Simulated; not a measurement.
# OH2, a composed functional: a self-consistent calculation at fixed positions

Program: an electronic-structure code (development build), plane waves with its own PAW datasets. The system is an isolated atom, molecule or cluster in a periodic box.

## Input

Lengths are in Å, energies in eV and positions fractional. Keys for the starting density, mixing and convergence are left out.

```yaml
crystal:
  lattice:
    - [8.472294, 0.0, 0.0]
    - [0.0, 8.369273, 0.0]
    - [0.0, 0.0, 9.196062]
  atoms:
    - { symbol: O, position: [0.539651808, 0.533985156, 0.504820559] }
    - { symbol: H, position: [0.53768018, 0.466014844, 0.424116919] }
    - { symbol: H, position: [0.460348192, 0.499573517, 0.575883081] }
kpoints:
  mp_grid: { grid: [1, 1, 1], shift: [0, 0, 0] }
magnetization:
  spin_polarized: false
scf:
  occupations: { method: gaussian, width: 0.0234 }
hamiltonian:
  pseudopotentials: { kind: paw }
  xc: { exchange: pbesol, correlation: pbesol, exx: { coeff: 0.368 } }
basis:
  ecutwfc: 420
```

## Result

- Free energy: -595.2145 eV per cell, -198.4048 eV per atom (its zero depends on the PAW datasets)
- Valence electrons: 8
- k-points at the start of the run: 1
- Spin: not polarised

Electrons near each atom are the smooth valence density's integral over a sphere (radii in Å: O 0.95, H 0.66). The spheres may overlap, only waves up to 11 Å⁻¹ are summed, and the values aren't ionic charges.

| Atom | Electrons |
|---|---|
| O 1 | 6.01 |
| H 2 | 1.14 |
| H 3 | 1.01 |

Long-wave Fourier components of the smooth valence density, as its integral over the cell times exp(-iG·r), in electrons:

| h k l | d, Å | Re | Im |
|---|---|---|---|
| 0 0 1 | 9.196 | -7.55 | 0.20 |
| 1 0 0 | 8.472 | -7.37 | 1.56 |
| 0 1 0 | 8.369 | -7.43 | 1.21 |
| 1 0 1 | 6.231 | 7.01 | -1.67 |
| 1 0 -1 | 6.231 | 6.92 | -1.32 |
| 0 1 1 | 6.190 | 6.95 | -1.36 |
| 0 1 -1 | 6.190 | 7.09 | -0.98 |
| 1 1 0 | 5.954 | 6.59 | -2.56 |
| 1 -1 0 | 5.954 | 7.13 | -0.33 |
| 1 1 1 | 4.998 | -6.20 | 2.62 |
| 1 1 -1 | 4.998 | -6.24 | 2.32 |
| 1 -1 1 | 4.998 | -6.86 | 0.49 |
| 1 -1 -1 | 4.998 | -6.64 | 0.12 |
| 0 0 2 | 4.598 | 6.39 | -0.34 |

This state isn't known to be the ground state.
